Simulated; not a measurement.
# Na6Al2P4, r2SCAN: a self-consistent calculation at fixed positions

Program: an electronic-structure code (development build), plane waves with its own PAW datasets. The cell is a crystal's, with a point defect. It was generated, and needn't be a real material.

## Input

Lengths are in Å, energies in eV and positions fractional. Keys for the starting density, mixing and convergence are left out.

```yaml
crystal:
  lattice:
    - [-0.066706, 0.172107, 6.293677]
    - [6.943748, 0.030075, -0.074345]
    - [3.53452, 6.06741, -2.997177]
  atoms:
    - { symbol: Na, position: [0.261099, 0.510076, 0.995984] }
    - { symbol: Na, position: [0.751531, 0.454686, 0.031686] }
    - { symbol: Al, position: [0.217854, 0.951508, 0.008691] }
    - { symbol: Al, position: [0.745117, 0.969652, 0.021502] }
    - { symbol: P, position: [0.103832, 0.088591, 0.203466] }
    - { symbol: Na, position: [0.887835, 0.884688, 0.807604] }
    - { symbol: P, position: [0.391765, 0.27198, 0.8321] }
    - { symbol: P, position: [0.596605, 0.741068, 0.203898] }
    - { symbol: Na, position: [0.347144, 0.01493, 0.593924] }
    - { symbol: Na, position: [0.630374, 0.975683, 0.391499] }
    - { symbol: P, position: [0.204304, 0.580335, 0.411639] }
    - { symbol: Na, position: [0.83998, 0.338546, 0.631173] }
kpoints:
  mp_grid: { grid: [3, 3, 3], shift: [0.0, 0.5, 0.0] }
magnetization:
  spin_polarized: false
scf:
  occupations: { method: fermi_dirac }
  lower_state_search: "off"
hamiltonian:
  pseudopotentials: { kind: paw }
  xc: r2scan
basis:
  ecutwfc: 500
```

## Result

- Free energy: -13046.6402 eV per cell, -1087.2200 eV per atom (its zero depends on the PAW datasets)
- Energy extrapolated to zero smearing: -13046.5732 eV per cell
- Valence electrons: 80
- k-points at the start of the run: 14
- Spin: not polarised

Electrons near each atom are the smooth valence density's integral over a sphere (radii in Å: Na 1.40, Al 1.40, P 1.39). The spheres may overlap, only waves up to 11 Å⁻¹ are summed, and the values aren't ionic charges.

| Atom | Electrons |
|---|---|
| Na 1 | 8.31 |
| Na 2 | 8.29 |
| Al 3 | 2.32 |
| Al 4 | 2.48 |
| P 5 | 4.45 |
| Na 6 | 8.71 |
| P 7 | 4.41 |
| P 8 | 4.73 |
| Na 9 | 8.33 |
| Na 10 | 8.34 |
| P 11 | 4.02 |
| Na 12 | 8.26 |

Long-wave Fourier components of the smooth valence density, as the integral over the cell of the density times exp(-iG·r), in electrons:

| h k l | d, Å | Re | Im |
|---|---|---|---|
| 0 0 1 | 6.131 | 5.36 | 4.72 |
| 0 1 1 | 6.067 | -8.75 | 3.74 |
| 0 1 0 | 6.015 | 4.96 | -1.97 |
| 1 0 0 | 5.729 | -1.85 | 4.92 |
| 1 0 -1 | 5.466 | 5.17 | -6.64 |
| 1 -1 -1 | 4.710 | 5.39 | -2.06 |
| 1 1 0 | 4.609 | -4.69 | -0.09 |
| 1 -1 0 | 3.803 | -5.05 | 1.94 |
| 1 1 1 | 3.774 | 5.45 | 9.04 |
| 1 -1 -2 | 3.671 | -0.87 | -9.90 |
| 1 1 -1 | 3.600 | 10.9 | 3.11 |
| 0 1 2 | 3.538 | -23.5 | 3.16 |
| 1 0 1 | 3.521 | 4.10 | 6.00 |
| 0 1 -1 | 3.507 | -21.3 | 0.53 |

This state isn't known to be the ground state.
